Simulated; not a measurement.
# CoN6C6H3, r2SCAN +U: a self-consistent calculation at fixed positions

Program: an electronic-structure code (development build), plane waves with its own PAW datasets. The cell matches entry 4124086 of the Crystallography Open Database, at 1.001 times its volume per atom.

## Input

Lengths are in Å, energies in eV and positions fractional. Keys for the starting density, mixing and convergence are left out.

```yaml
crystal:
  lattice:
    - [6.41533997, 0.0, 0.0]
    - [-3.20766998, 5.55584843, 0.0]
    - [0.0, 0.0, 5.72187054]
  atoms:
    - { symbol: Co, position: [0.0, 0.0, 0.0] }
    - { symbol: "N", position: [0.37647, 0.0, 0.32137] }
    - { symbol: "N", position: [0.0, 0.37647, 0.32137] }
    - { symbol: "N", position: [0.62353, 0.62353, 0.32137] }
    - { symbol: "N", position: [0.0, 0.62353, 0.67863] }
    - { symbol: "N", position: [0.62353, 0.0, 0.67863] }
    - { symbol: "N", position: [0.37647, 0.37647, 0.67863] }
    - { symbol: C, position: [0.23758, 0.0, 0.19419] }
    - { symbol: C, position: [0.0, 0.23758, 0.19419] }
    - { symbol: C, position: [0.76242, 0.76242, 0.19419] }
    - { symbol: C, position: [0.0, 0.76242, 0.80581] }
    - { symbol: C, position: [0.76242, 0.0, 0.80581] }
    - { symbol: C, position: [0.23758, 0.23758, 0.80581] }
    - { symbol: H, position: [0.5, 0.0, 0.5] }
    - { symbol: H, position: [0.0, 0.5, 0.5] }
    - { symbol: H, position: [0.5, 0.5, 0.5] }
kpoints:
  mp_grid: { grid: [3, 3, 3], shift: [0.0, 0.0, 0.5] }
magnetization:
  spin_polarized: false
scf:
  occupations: { method: fermi_dirac, width: 0.061 }
  lower_state_search: "off"
hamiltonian:
  pseudopotentials: { kind: paw }
  xc: r2scan
  hubbard:
    projectors: all-electron-ortho-atomic
    sites: [{ species: Co, l: d, u_eff: 2.93 }]
basis:
  ecutwfc: 500
```

## Result

- Free energy: -8991.4552 eV per cell, -561.9660 eV per atom (its zero depends on the PAW datasets)
- Energy extrapolated to zero smearing: -8991.4552 eV per cell
- Valence electrons: 74
- k-points at the start of the run: 7
- Spin: not polarised

Electrons near each atom are the smooth valence density's integral over a sphere (radii in Å: Co 1.39, N 1.02, C 1.06, H 0.66). The spheres may overlap, only waves up to 11 Å⁻¹ are summed, and the values aren't ionic charges.

| Atom | Electrons |
|---|---|
| Co 1 | 18.41 |
| N 2 | 5.43 |
| N 3 | 5.43 |
| N 4 | 5.43 |
| N 5 | 5.43 |
| N 6 | 5.43 |
| N 7 | 5.43 |
| C 8 | 4.67 |
| C 9 | 4.67 |
| C 10 | 4.67 |
| C 11 | 4.67 |
| C 12 | 4.67 |
| C 13 | 4.67 |
| H 14 | 0.68 |
| H 15 | 0.68 |
| H 16 | 0.68 |

Eigenvalues of the Hubbard occupation matrices (for one spin):

- Co 1 3d: 0.49 0.49 0.94 0.94 0.94

Long-wave Fourier components of the smooth valence density, as its integral over the cell times exp(-iG·r), in electrons:

| h k l | d, Å | Re | Im |
|---|---|---|---|
| 0 0 1 | 5.722 | 8.35 | 0.00 |
| 0 1 0 | 5.556 | 18.4 | 0.00 |
| 1 0 0 | 5.556 | 18.4 | 0.00 |
| 1 -1 0 | 5.556 | 18.4 | 0.00 |
| 0 1 1 | 3.986 | 18.5 | 0.00 |
| 0 1 -1 | 3.986 | 18.5 | 0.00 |
| 1 0 1 | 3.986 | 18.5 | 0.00 |
| 1 0 -1 | 3.986 | 18.5 | 0.00 |
| 1 -1 1 | 3.986 | 18.5 | 0.00 |
| 1 -1 -1 | 3.986 | 18.5 | 0.00 |
| 1 1 0 | 3.208 | -1.42 | 0.00 |
| 1 -2 0 | 3.208 | -1.42 | 0.00 |
| 2 -1 0 | 3.208 | -1.42 | 0.00 |
| 0 0 2 | 2.861 | -8.11 | 0.00 |

This state isn't known to be the ground state.
